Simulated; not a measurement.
# Se4Au2Sr2, a composed functional: a self-consistent calculation at fixed positions

Program: an electronic-structure code (development build), plane waves with its own PAW datasets. The cell is a known structure type with other elements put in, at an estimated volume, with no exact symmetry. It was generated, and needn't be a real material.

## Input

Lengths are in Å, energies in eV and positions fractional. Keys for the starting density, mixing and convergence are left out.

```yaml
crystal:
  lattice:
    - [3.85124962, -0.03238117, -0.01391237]
    - [1.97341937, -5.77433385, 0.02400055]
    - [0.03036136, 0.04577179, -8.45279989]
  atoms:
    - { symbol: Se, position: [0.629803, 0.780165, 0.955388] }
    - { symbol: Se, position: [0.401058, 0.214479, 0.443764] }
    - { symbol: Se, position: [0.394321, 0.223441, 0.058367] }
    - { symbol: Se, position: [0.619499, 0.769818, 0.562431] }
    - { symbol: Au, position: [0.093, 0.818773, 0.748844] }
    - { symbol: Au, position: [0.937796, 0.158959, 0.24651] }
    - { symbol: Sr, position: [0.805418, 0.327841, 0.759497] }
    - { symbol: Sr, position: [0.155583, 0.682576, 0.251534] }
kpoints:
  mp_grid: { grid: [5, 3, 2], shift: [0.0, 0.0, 0.5] }
magnetization:
  spin_polarized: false
scf:
  occupations: { method: fermi_dirac }
  lower_state_search: "off"
hamiltonian:
  pseudopotentials: { kind: paw }
  xc: { exchange: b88, correlation: pbe }
basis:
  ecutwfc: 420
```

## Result

- Free energy: -55420.6273 eV per cell, -6927.5784 eV per atom (its zero depends on the PAW datasets)
- Energy extrapolated to zero smearing: -55420.5525 eV per cell
- Valence electrons: 122
- k-points at the start of the run: 15
- Spin: not polarised

Electrons near each atom are the smooth valence density's integral over a sphere (radii in Å: Se 1.40, Au 1.40, Sr 1.40). The spheres may overlap, only waves up to 11 Å⁻¹ are summed, and the values aren't ionic charges.

| Atom | Electrons |
|---|---|
| Se 1 | 15.09 |
| Se 2 | 15.08 |
| Se 3 | 15.15 |
| Se 4 | 15.15 |
| Au 5 | 18.01 |
| Au 6 | 18.05 |
| Sr 7 | 8.07 |
| Sr 8 | 8.11 |

Long-wave Fourier components of the smooth valence density, as its integral over the cell times exp(-iG·r), in electrons:

| h k l | d, Å | Re | Im |
|---|---|---|---|
| 0 0 1 | 8.452 | 1.18 | -0.70 |
| 0 1 0 | 5.757 | 18.9 | 1.54 |
| 0 1 -1 | 4.783 | 33.1 | 2.31 |
| 0 1 1 | 4.734 | -32.7 | -3.29 |
| 0 0 2 | 4.226 | -2.19 | -2.51 |
| 1 1 0 | 3.671 | -8.28 | 2.00 |
| 1 0 0 | 3.634 | -7.80 | 0.89 |
| 0 1 -2 | 3.425 | -3.59 | -0.20 |
| 0 1 2 | 3.389 | 0.35 | -0.56 |
| 1 1 1 | 3.371 | 3.79 | 1.58 |
| 1 1 -1 | 3.362 | -5.20 | -0.58 |
| 1 0 1 | 3.351 | -6.93 | -0.26 |
| 1 0 -1 | 3.326 | 8.49 | 2.17 |
| 0 2 0 | 2.879 | -56.8 | -2.84 |

This state isn't known to be the ground state.
